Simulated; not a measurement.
# Pt2Se2Te, HSE06: a self-consistent calculation at fixed positions

Program: an electronic-structure code (development build), plane waves with its own PAW datasets. The cell is a known structure type with other elements put in, at an estimated volume. It was generated, and needn't be a real material.

## Input

Lengths are in Å, energies in eV and positions fractional. Keys for the starting density, mixing and convergence are left out.

```yaml
crystal:
  lattice:
    - [3.83618, 0.0, 0.0]
    - [-1.91809, 3.322234, 0.0]
    - [-1.91809, 1.107411, 8.907063]
  atoms:
    - { symbol: Pt, position: [0.39806, 0.60194, 0.19418] }
    - { symbol: Pt, position: [0.60194, 0.39806, 0.80582] }
    - { symbol: Se, position: [0.2116, 0.7884, 0.6348] }
    - { symbol: Se, position: [0.7884, 0.2116, 0.3652] }
    - { symbol: Te, position: [0.0, 0.0, 0.0] }
kpoints:
  mp_grid: { grid: [4, 4, 1], shift: [0, 0, 0] }
magnetization:
  spin_polarized: false
scf:
  occupations: { method: fermi_dirac, width: 0.041 }
hamiltonian:
  pseudopotentials: { kind: paw }
  xc: hse06
basis:
  ecutwfc: 420
```

## Result

The hybrid ran on the mesh above. Its free energy and density were then corrected to a 6×6×2 mesh, by adding the change that a PBE run showed between the two meshes.

- Free energy: -42976.1107 eV per cell, -8595.2221 eV per atom (its zero depends on the PAW datasets)
- Valence electrons: 84
- k-points at the start of the run: 7
- Spin: not polarised

Electrons near each atom are the smooth valence density's integral over a sphere (radii in Å: Pt 1.40, Se 1.40, Te 1.40). The spheres may overlap, only waves up to 11 Å⁻¹ are summed, and the values aren't ionic charges.

| Atom | Electrons |
|---|---|
| Pt 1 | 16.89 |
| Pt 2 | 16.89 |
| Se 3 | 14.77 |
| Se 4 | 14.77 |
| Te 5 | 14.07 |

Long-wave Fourier components of the smooth valence density, as its integral over the cell times exp(-iG·r), in electrons:

| h k l | d, Å | Re | Im |
|---|---|---|---|
| 0 0 1 | 8.907 | 6.34 | 0.00 |
| 0 0 2 | 4.454 | -12.7 | 0.00 |
| 1 0 0 | 3.297 | -3.34 | 0.00 |
| 1 -1 -1 | 3.297 | -3.35 | 0.00 |
| 0 1 0 | 3.297 | -3.34 | 0.00 |
| 0 1 1 | 3.224 | -3.51 | 0.00 |
| 1 0 -1 | 3.224 | -3.51 | 0.00 |
| 1 -1 0 | 3.224 | -3.51 | 0.00 |
| 0 1 -1 | 2.975 | 3.46 | 0.00 |
| 1 0 1 | 2.975 | 3.46 | 0.00 |
| 1 -1 -2 | 2.975 | 3.45 | 0.00 |
| 0 0 3 | 2.969 | 8.20 | 0.00 |
| 0 1 2 | 2.821 | 48.5 | 0.00 |
| 1 0 -2 | 2.821 | 48.5 | 0.00 |

This state isn't known to be the ground state.
